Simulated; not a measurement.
# ScPt2, PBEsol with spin-orbit coupling: a self-consistent calculation at fixed positions

Program: an electronic-structure code (development build), plane waves with its own PAW datasets. The cell is a known structure type with other elements put in, at an estimated volume. It was generated, and needn't be a real material.

## Input

Lengths are in Å, energies in eV and positions fractional. Keys for the starting density, mixing and convergence are left out.

```yaml
crystal:
  lattice:
    - [1.815245, 3.144097, 0.0]
    - [-1.815245, 3.144097, 0.0]
    - [0.0, 0.0, 4.05693]
  atoms:
    - { symbol: Sc, position: [0.0, 0.0, 0.0] }
    - { symbol: Pt, position: [0.3333, 0.3334, 0.5] }
    - { symbol: Pt, position: [0.6666, 0.6667, 0.5] }
kpoints:
  mp_grid: { grid: [6, 6, 5], shift: [0.0, 0.0, 0.5] }
magnetization:
  noncollinear: true
  spin_orbit: true
scf:
  occupations: { method: fermi_dirac }
hamiltonian:
  pseudopotentials: { kind: paw_fr }
  xc: pbesol
basis:
  ecutwfc: 420
```

## Result

- Free energy: -26942.5818 eV per cell, -8980.8606 eV per atom (its zero depends on the PAW datasets)
- Energy extrapolated to zero smearing: -26942.5620 eV per cell
- Valence electrons: 47
- k-points at the start of the run: 39
- Spin: spinor wavefunctions, with every site's spin moment under 0.01 μB

Electrons near each atom are the smooth valence density's integral over a sphere (radii in Å: Sc 1.40, Pt 1.40). The spheres may overlap, only waves up to 11 Å⁻¹ are summed, and the values aren't ionic charges.

| Atom | Electrons |
|---|---|
| Sc 1 | 9.69 |
| Pt 2 | 18.89 |
| Pt 3 | 18.89 |

Long-wave Fourier components of the smooth valence density, as its integral over the cell times exp(-iG·r), in electrons:

| h k l | d, Å | Re | Im |
|---|---|---|---|
| 0 0 1 | 4.057 | -19.1 | 0.00 |
| 1 1 0 | 3.144 | -4.73 | 0.00 |
| 0 1 0 | 3.144 | -4.74 | 0.00 |
| 1 0 0 | 3.144 | -4.74 | 0.00 |
| 1 1 1 | 2.485 | 14.1 | 0.00 |
| 1 1 -1 | 2.485 | 14.1 | 0.00 |
| 0 1 1 | 2.485 | 14.1 | 0.00 |
| 0 1 -1 | 2.485 | 14.1 | 0.00 |
| 1 0 1 | 2.485 | 14.1 | 0.00 |
| 1 0 -1 | 2.485 | 14.1 | 0.00 |
| 0 0 2 | 2.029 | 17.0 | 0.00 |
| 1 2 0 | 1.815 | 14.1 | 0.00 |
| 2 1 0 | 1.815 | 14.1 | 0.00 |
| 1 -1 0 | 1.815 | 14.1 | 0.01 |

This state isn't known to be the ground state.
